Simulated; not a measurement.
# AuY, r2SCAN: a self-consistent calculation at fixed positions

Program: an electronic-structure code (development build), plane waves with its own PAW datasets. The cell is strained, with displaced atoms. It was generated, and needn't be a real material.

## Input

Lengths are in Å, energies in eV and positions fractional. Keys for the starting density, mixing and convergence are left out.

```yaml
crystal:
  lattice:
    - [3.593449, 0.030279, -0.03294]
    - [0.030279, 3.756521, 0.007749]
    - [-0.03294, 0.007749, 3.677244]
  atoms:
    - { symbol: Au, position: [0.987311, 0.037704, 0.974641] }
    - { symbol: "Y", position: [0.441022, 0.377643, 0.485049] }
kpoints:
  mp_grid: { grid: [5, 5, 5], shift: [0.0, 0.0, 0.0] }
magnetization:
  spin_polarized: false
scf:
  occupations: { method: fermi_dirac, width: 0.0366 }
  lower_state_search: "off"
hamiltonian:
  pseudopotentials: { kind: paw }
  xc: r2scan
basis:
  ecutwfc: 500
```

## Result

- Free energy: -17024.6950 eV per cell, -8512.3475 eV per atom (its zero depends on the PAW datasets)
- Energy extrapolated to zero smearing: -17024.6919 eV per cell
- Valence electrons: 30
- k-points at the start of the run: 63
- Spin: not polarised

Electrons near each atom are the smooth valence density's integral over a sphere (radii in Å: Au 1.40, Y 1.40). The spheres may overlap, only waves up to 11 Å⁻¹ are summed, and the values aren't ionic charges.

| Atom | Electrons |
|---|---|
| Au 1 | 17.96 |
| Y 2 | 8.85 |

Long-wave Fourier components of the smooth valence density, as its integral over the cell times exp(-iG·r), in electrons:

| h k l | d, Å | Re | Im |
|---|---|---|---|
| 0 1 0 | 3.756 | 8.84 | -7.87 |
| 0 0 1 | 3.677 | 7.20 | 1.59 |
| 1 0 0 | 3.593 | 7.67 | -1.21 |
| 0 1 1 | 2.633 | 13.1 | 2.54 |
| 0 1 -1 | 2.622 | 12.8 | -1.22 |
| 1 1 0 | 2.618 | 11.9 | 2.35 |
| 1 0 -1 | 2.593 | 14.2 | 0.37 |
| 1 -1 0 | 2.575 | 13.5 | 1.46 |
| 1 0 1 | 2.547 | 13.4 | 4.23 |
| 1 1 -1 | 2.143 | 5.67 | -5.32 |
| 1 -1 -1 | 2.125 | 4.68 | 2.75 |
| 1 1 1 | 2.122 | 6.54 | -3.08 |
| 1 -1 1 | 2.094 | 3.61 | 4.38 |
| 0 2 0 | 1.878 | 5.61 | -0.44 |

This state isn't known to be the ground state.
